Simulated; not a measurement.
# RhFe, LDA: a self-consistent calculation at fixed positions

Program: an electronic-structure code (development build), plane waves with its own PAW datasets. The cell is a known structure type with other elements put in, at an estimated volume. It was generated, and needn't be a real material.

## Input

Lengths are in Å, energies in eV and positions fractional. Keys for the starting density, mixing and convergence are left out.

```yaml
crystal:
  lattice:
    - [2.986288, 0.0, 0.0]
    - [0.0, 2.986288, 0.0]
    - [0.0, 0.0, 2.986288]
  atoms:
    - { symbol: Rh, position: [0.0, 0.0, 0.0] }
    - { symbol: Fe, position: [0.5, 0.5, 0.5] }
kpoints:
  mp_grid: { grid: [6, 6, 6], shift: [0.5, 0.5, 0.5] }
magnetization:
  spin_polarized: false
scf:
  occupations: { method: gaussian, width: 0.0272 }
  lower_state_search: "off"
hamiltonian:
  pseudopotentials: { kind: paw }
  xc: lda
basis:
  ecutwfc: 420
```

## Result

- Free energy: -10697.4846 eV per cell, -5348.7423 eV per atom (its zero depends on the PAW datasets)
- Energy extrapolated to zero smearing: -10697.4830 eV per cell
- Valence electrons: 33
- k-points at the start of the run: 10
- Spin: not polarised

Electrons near each atom are the smooth valence density's integral over a sphere (radii in Å: Rh 1.40, Fe 1.40). The spheres may overlap, only waves up to 11 Å⁻¹ are summed, and the values aren't ionic charges.

| Atom | Electrons |
|---|---|
| Rh 1 | 16.34 |
| Fe 2 | 15.84 |

Long-wave Fourier components of the smooth valence density, as its integral over the cell times exp(-iG·r), in electrons:

| h k l | d, Å | Re | Im |
|---|---|---|---|
| 0 0 1 | 2.986 | -0.77 | 0.00 |
| 0 1 0 | 2.986 | -0.77 | 0.00 |
| 1 0 0 | 2.986 | -0.77 | 0.00 |
| 0 1 1 | 2.112 | 16.0 | 0.00 |
| 0 1 -1 | 2.112 | 16.0 | 0.00 |
| 1 0 1 | 2.112 | 16.0 | 0.00 |
| 1 0 -1 | 2.112 | 16.0 | 0.00 |
| 1 1 0 | 2.112 | 16.0 | 0.00 |
| 1 -1 0 | 2.112 | 16.0 | 0.00 |
| 1 1 1 | 1.724 | -2.00 | 0.00 |
| 1 1 -1 | 1.724 | -2.00 | 0.00 |
| 1 -1 1 | 1.724 | -2.00 | 0.00 |
| 1 -1 -1 | 1.724 | -2.00 | 0.00 |
| 0 0 2 | 1.493 | 9.61 | 0.00 |

This state isn't known to be the ground state.
